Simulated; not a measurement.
# C4O4, a composed functional: a self-consistent calculation at fixed positions

Program: an electronic-structure code (development build), plane waves with its own PAW datasets. The cell is strained, with displaced atoms. It was generated, and needn't be a real material.

## Input

Lengths are in Å, energies in eV and positions fractional. Keys for the starting density, mixing and convergence are left out.

```yaml
crystal:
  lattice:
    - [5.63550611, -0.00018435, 0.0029762]
    - [-0.00018435, 5.64795205, 0.00749566]
    - [0.0029762, 0.00749566, 5.65567882]
  atoms:
    - { symbol: C, position: [0.9592207, 0.95404768, 0.95952057] }
    - { symbol: C, position: [0.54291164, 0.04159499, 0.46010664] }
    - { symbol: C, position: [0.45912234, 0.53850856, 0.0452572] }
    - { symbol: C, position: [0.0429498, 0.45499878, 0.54222325] }
    - { symbol: O, position: [0.06779558, 0.06683167, 0.06423202] }
    - { symbol: O, position: [0.43323409, 0.93189934, 0.56637889] }
    - { symbol: O, position: [0.5680074, 0.43255653, 0.93302149] }
    - { symbol: O, position: [0.93461972, 0.56455331, 0.43422097] }
kpoints:
  mp_grid: { grid: [3, 3, 3], shift: [0.0, 0.5, 0.0] }
magnetization:
  spin_polarized: false
scf:
  occupations: { method: fermi_dirac, width: 0.1277 }
  lower_state_search: "off"
hamiltonian:
  pseudopotentials: { kind: paw }
  xc: { exchange: pbe, correlation: lyp }
basis:
  ecutwfc: 420
```

## Result

- Free energy: -3269.5858 eV per cell, -408.6982 eV per atom (its zero depends on the PAW datasets)
- Energy extrapolated to zero smearing: -3269.5858 eV per cell
- Valence electrons: 40
- k-points at the start of the run: 14
- Spin: not polarised

Electrons near each atom are the smooth valence density's integral over a sphere (radii in Å: C 1.06, O 0.95). The spheres may overlap, only waves up to 11 Å⁻¹ are summed, and the values aren't ionic charges.

| Atom | Electrons |
|---|---|
| C 1 | 5.12 |
| C 2 | 5.15 |
| C 3 | 5.11 |
| C 4 | 5.14 |
| O 5 | 6.12 |
| O 6 | 6.13 |
| O 7 | 6.11 |
| O 8 | 6.13 |

Long-wave Fourier components of the smooth valence density, as its integral over the cell times exp(-iG·r), in electrons:

| h k l | d, Å | Re | Im |
|---|---|---|---|
| 0 0 1 | 5.656 | -0.01 | 0.05 |
| 0 1 0 | 5.648 | -0.07 | -0.10 |
| 1 0 0 | 5.636 | 0.02 | -0.04 |
| 0 1 1 | 4.002 | 0.05 | -4.29 |
| 1 0 1 | 3.994 | 0.02 | -4.30 |
| 0 1 -1 | 3.991 | 0.04 | -4.48 |
| 1 0 -1 | 3.990 | 0.08 | 4.35 |
| 1 -1 0 | 3.989 | -0.05 | -4.45 |
| 1 1 0 | 3.989 | -0.02 | -4.46 |
| 1 1 1 | 3.264 | 22.3 | 0.94 |
| 1 -1 -1 | 3.262 | 22.3 | 0.58 |
| 1 -1 1 | 3.258 | 22.4 | -1.29 |
| 1 1 -1 | 3.256 | 22.1 | -0.78 |
| 0 0 2 | 2.828 | 18.1 | -0.08 |

This state isn't known to be the ground state.
